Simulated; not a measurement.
# Si2Ce, a composed functional: a self-consistent calculation at fixed positions

Program: an electronic-structure code (development build), plane waves with its own PAW datasets. The cell is a known structure type with other elements put in, at an estimated volume. It was generated, and needn't be a real material.

## Input

Lengths are in Å, energies in eV and positions fractional. Keys for the starting density, mixing and convergence are left out.

```yaml
crystal:
  lattice:
    - [3.921725, 0.0, 0.0]
    - [-1.960862, 3.396315, 0.0]
    - [0.0, 0.0, 4.217127]
  atoms:
    - { symbol: Si, position: [0.3333, 0.6667, 0.5], spin: 0.0 }
    - { symbol: Si, position: [0.6666, 0.3333, 0.5], spin: 0.0 }
    - { symbol: Ce, position: [0.0, 0.0, 0.0], spin: 1.0 }
kpoints:
  mp_grid: { grid: [5, 5, 4], shift: [0, 0, 0] }
magnetization:
  spin_polarized: true
scf:
  occupations: { method: gaussian, width: 0.231 }
hamiltonian:
  pseudopotentials: { kind: paw }
  xc:
    exchange: pbe
    correlation: pbe
    exx: { coeff: 0.18, omega: 0.164 }
basis:
  ecutwfc: 420
```

## Result

- Free energy: -7852.0340 eV per cell, -2617.3447 eV per atom (its zero depends on the PAW datasets)
- Energy extrapolated to zero smearing: -7852.0109 eV per cell
- Valence electrons: 20
- k-points at the start of the run: 27
- Spin: collinear
- Total spin moment of the cell: about 0.9 μB

Electrons near each atom are the smooth valence density's integral over a sphere (radii in Å: Si 1.40, Ce 1.40). The spheres may overlap, only waves up to 11 Å⁻¹ are summed, and the values aren't ionic charges. The spin moments are the program's own, from other spheres that don't overlap.

| Atom | Electrons | Spin moment, μB |
|---|---|---|
| Si 1 | 3.84 | -0.01 |
| Si 2 | 3.84 | -0.01 |
| Ce 3 | 9.44 | 0.88 |

Long-wave Fourier components of the smooth valence density, as the integral over the cell of the density times exp(-iG·r), in electrons:

| h k l | d, Å | Re | Im |
|---|---|---|---|
| 0 0 1 | 4.217 | 2.90 | 0.00 |
| 0 1 0 | 3.396 | 4.04 | 0.00 |
| 1 0 0 | 3.396 | 4.03 | 0.00 |
| 1 -1 0 | 3.396 | 4.03 | 0.00 |
| 0 1 1 | 2.645 | 4.24 | 0.00 |
| 0 1 -1 | 2.645 | 4.24 | 0.00 |
| 1 0 1 | 2.645 | 4.24 | 0.00 |
| 1 0 -1 | 2.645 | 4.24 | 0.00 |
| 1 -1 1 | 2.645 | 4.24 | 0.00 |
| 1 -1 -1 | 2.645 | 4.24 | 0.00 |
| 0 0 2 | 2.109 | 2.03 | 0.00 |
| 1 1 0 | 1.961 | 1.32 | 0.00 |
| 1 -2 0 | 1.961 | 1.32 | 0.00 |
| 2 -1 0 | 1.961 | 1.35 | 0.00 |

This state isn't known to be the ground state. A hybrid can settle in a wrong state on a partly filled d or f shell, so these values are doubtful.
